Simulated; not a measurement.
# Ca2Cu3S2O2, PBE: a self-consistent calculation at fixed positions

Program: an electronic-structure code (development build), plane waves with its own PAW datasets. The cell is a known structure type with other elements put in, at an estimated volume. It was generated, and needn't be a real material.

## Input

Lengths are in Å, energies in eV and positions fractional. Keys for the starting density, mixing and convergence are left out.

```yaml
crystal:
  lattice:
    - [0.0, 3.774154, 0.0]
    - [3.774154, 0.0, 0.0]
    - [1.887077, 1.887077, -8.769854]
  atoms:
    - { symbol: Ca, position: [0.5921, 0.5921, 0.8158] }
    - { symbol: Ca, position: [0.4079, 0.4079, 0.1842] }
    - { symbol: Cu, position: [0.0, 0.0, 0.0] }
    - { symbol: S, position: [0.171, 0.171, 0.658] }
    - { symbol: S, position: [0.829, 0.829, 0.342] }
    - { symbol: Cu, position: [0.25, 0.75, 0.5] }
    - { symbol: Cu, position: [0.75, 0.25, 0.5] }
    - { symbol: O, position: [0.0, 0.5, 0.0] }
    - { symbol: O, position: [0.5, 0.0, 0.0] }
kpoints:
  mp_grid: { grid: [5, 5, 2], shift: [0.0, 0.0, 0.5] }
magnetization:
  spin_polarized: false
scf:
  occupations: { method: fermi_dirac }
  lower_state_search: "off"
hamiltonian:
  pseudopotentials: { kind: paw }
  xc: pbe
basis:
  ecutwfc: 420
```

## Result

- Free energy: -26454.9406 eV per cell, -2939.4378 eV per atom (its zero depends on the PAW datasets)
- Energy extrapolated to zero smearing: -26454.9294 eV per cell
- Valence electrons: 101
- k-points at the start of the run: 15
- Spin: not polarised

Electrons near each atom are the smooth valence density's integral over a sphere (radii in Å: Ca 1.40, Cu 1.40, S 1.32, O 0.95). The spheres may overlap, only waves up to 11 Å⁻¹ are summed, and the values aren't ionic charges.

| Atom | Electrons |
|---|---|
| Ca 1 | 8.52 |
| Ca 2 | 8.52 |
| Cu 3 | 19.62 |
| S 4 | 5.53 |
| S 5 | 5.53 |
| Cu 6 | 18.94 |
| Cu 7 | 18.94 |
| O 8 | 5.71 |
| O 9 | 5.71 |

Long-wave Fourier components of the smooth valence density, as its integral over the cell times exp(-iG·r), in electrons:

| h k l | d, Å | Re | Im |
|---|---|---|---|
| 0 0 1 | 8.770 | -5.29 | 0.00 |
| 0 0 2 | 4.385 | 47.2 | 0.00 |
| 0 1 0 | 3.690 | 8.06 | 0.00 |
| 0 1 1 | 3.690 | 8.06 | 0.00 |
| 1 0 0 | 3.690 | 8.06 | 0.00 |
| 1 0 1 | 3.690 | 8.06 | 0.00 |
| 0 1 2 | 3.171 | 10.9 | 0.00 |
| 0 1 -1 | 3.171 | 10.9 | 0.00 |
| 1 0 2 | 3.171 | 10.9 | 0.00 |
| 1 0 -1 | 3.171 | 10.9 | 0.00 |
| 0 0 3 | 2.923 | -11.1 | 0.00 |
| 1 1 1 | 2.669 | -7.80 | 0.00 |
| 1 -1 0 | 2.669 | -7.80 | 0.00 |
| 0 1 3 | 2.570 | 25.1 | 0.00 |

This state isn't known to be the ground state.
